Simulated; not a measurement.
# SeSm, PBE: a self-consistent calculation at fixed positions

Program: an electronic-structure code (development build), plane waves with its own PAW datasets. The cell is a known structure type with other elements put in, then strained and with its atoms displaced. It was generated, and needn't be a real material.

## Input

Lengths are in Å, energies in eV and positions fractional. Keys for the starting density, mixing and convergence are left out.

```yaml
crystal:
  lattice:
    - [-0.091112, 3.163177, 3.082947]
    - [3.076251, -0.014215, 3.006049]
    - [3.078729, 3.088757, -0.016692]
  atoms:
    - { symbol: Se, position: [0.506904, 0.49761, 0.489157] }
    - { symbol: Sm, position: [0.019356, 0.003043, 0.986345] }
kpoints:
  mp_grid: { grid: [5, 5, 5], shift: [0.0, 0.5, 0.5] }
magnetization:
  spin_polarized: false
scf:
  occupations: { method: fermi_dirac }
  lower_state_search: "off"
hamiltonian:
  pseudopotentials: { kind: paw }
  xc: pbe
basis:
  ecutwfc: 420
```

## Result

- Free energy: -13712.9311 eV per cell, -6856.4655 eV per atom (its zero depends on the PAW datasets)
- Energy extrapolated to zero smearing: -13712.5036 eV per cell
- Valence electrons: 32
- k-points at the start of the run: 63
- Spin: not polarised

Electrons near each atom are the smooth valence density's integral over a sphere (radii in Å: Se 1.40, Sm 1.40). The spheres may overlap, only waves up to 11 Å⁻¹ are summed, and the values aren't ionic charges.

| Atom | Electrons |
|---|---|
| Se 1 | 15.07 |
| Sm 2 | 13.66 |

Long-wave Fourier components of the smooth valence density, as the integral over the cell of the density times exp(-iG·r), in electrons:

| h k l | d, Å | Re | Im |
|---|---|---|---|
| 1 0 0 | 3.675 | -2.06 | -0.72 |
| 0 0 1 | 3.561 | -2.04 | 0.04 |
| 0 1 0 | 3.555 | -2.03 | -0.38 |
| 1 1 1 | 3.535 | -2.04 | -1.03 |
| 1 0 1 | 3.132 | 20.3 | -0.05 |
| 0 1 1 | 3.121 | 20.2 | 1.53 |
| 1 1 0 | 3.051 | 19.8 | -1.55 |
| 1 -1 0 | 2.242 | 14.8 | -1.14 |
| 1 0 -1 | 2.215 | 14.5 | -2.21 |
| 2 1 1 | 2.206 | 14.5 | -1.09 |
| 1 1 2 | 2.180 | 14.3 | 1.09 |
| 0 1 -1 | 2.165 | 14.2 | -1.06 |
| 1 2 1 | 2.150 | 14.1 | 0.03 |
| 2 0 1 | 1.913 | -2.62 | -0.62 |

This state isn't known to be the ground state. Spin polarisation was switched off, and a magnetic state may lie much lower.
